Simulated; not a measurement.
# S6Tl6B2, a composed functional: a self-consistent calculation at fixed positions

Program: an electronic-structure code (development build), plane waves with its own PAW datasets. The cell is strained, with displaced atoms. It was generated, and needn't be a real material.

## Input

Lengths are in Å, energies in eV and positions fractional. Keys for the starting density, mixing and convergence are left out.

```yaml
crystal:
  lattice:
    - [5.659511, 0.024015, -0.035296]
    - [0.042785, 9.30072, -0.017725]
    - [-1.026492, -0.016277, 6.559361]
  atoms:
    - { symbol: S, position: [0.674821, 0.253489, 0.442] }
    - { symbol: S, position: [0.320772, 0.745084, 0.562911] }
    - { symbol: Tl, position: [0.733315, 0.555714, 0.328112] }
    - { symbol: Tl, position: [0.254515, 0.045895, 0.680665] }
    - { symbol: Tl, position: [0.281004, 0.433805, 0.644272] }
    - { symbol: Tl, position: [0.758326, 0.936702, 0.345711] }
    - { symbol: B, position: [0.38062, 0.235475, 0.248285] }
    - { symbol: B, position: [0.589449, 0.741958, 0.72262] }
    - { symbol: S, position: [0.249135, 0.093615, 0.19724] }
    - { symbol: S, position: [0.78619, 0.591989, 0.830314] }
    - { symbol: S, position: [0.809773, 0.910123, 0.820348] }
    - { symbol: S, position: [0.238808, 0.403164, 0.157685] }
    - { symbol: Tl, position: [0.819393, 0.243579, 0.996307] }
    - { symbol: Tl, position: [0.198159, 0.768262, 0.008478] }
kpoints:
  mp_grid: { grid: [3, 2, 3], shift: [0.0, 0.5, 0.5] }
magnetization:
  spin_polarized: false
scf:
  occupations: { method: fermi_dirac, width: 0.012 }
  lower_state_search: "off"
hamiltonian:
  pseudopotentials: { kind: paw }
  xc: { exchange: { rpbe: 0.33, rpw86: 0.67 }, correlation: vwn5 }
basis:
  ecutwfc: 420
```

## Result

- Free energy: -75515.1894 eV per cell, -5393.9421 eV per atom (its zero depends on the PAW datasets)
- Energy extrapolated to zero smearing: -75515.1894 eV per cell
- Valence electrons: 120
- k-points at the start of the run: 9
- Spin: not polarised

Electrons near each atom are the smooth valence density's integral over a sphere (radii in Å: S 1.32, Tl 1.40, B 1.15). The spheres may overlap, only waves up to 11 Å⁻¹ are summed, and the values aren't ionic charges.

| Atom | Electrons |
|---|---|
| S 1 | 5.41 |
| S 2 | 5.63 |
| Tl 3 | 11.19 |
| Tl 4 | 11.19 |
| Tl 5 | 11.18 |
| Tl 6 | 11.18 |
| B 7 | 3.77 |
| B 8 | 3.23 |
| S 9 | 5.89 |
| S 10 | 5.48 |
| S 11 | 5.40 |
| S 12 | 5.54 |
| Tl 13 | 11.22 |
| Tl 14 | 11.25 |

Long-wave Fourier components of the smooth valence density, as the integral over the cell of the density times exp(-iG·r), in electrons:

| h k l | d, Å | Re | Im |
|---|---|---|---|
| 0 1 0 | 9.300 | 2.04 | 0.13 |
| 0 0 1 | 6.553 | -1.53 | -0.39 |
| 1 0 0 | 5.586 | 0.13 | -1.03 |
| 0 1 -1 | 5.366 | 5.72 | -2.03 |
| 0 1 1 | 5.348 | -2.49 | 1.04 |
| 1 1 0 | 4.806 | 3.89 | -0.94 |
| 1 -1 0 | 4.771 | 3.65 | -2.51 |
| 0 2 0 | 4.650 | 3.68 | 3.30 |
| 1 0 -1 | 4.635 | -3.26 | -1.23 |
| 1 1 -1 | 4.164 | 9.32 | -4.71 |
| 1 -1 -1 | 4.133 | -12.0 | -1.26 |
| 1 0 1 | 3.949 | 28.1 | -0.18 |
| 0 2 -1 | 3.799 | -19.3 | -1.74 |
| 0 2 1 | 3.786 | -20.9 | 0.03 |

This state isn't known to be the ground state.
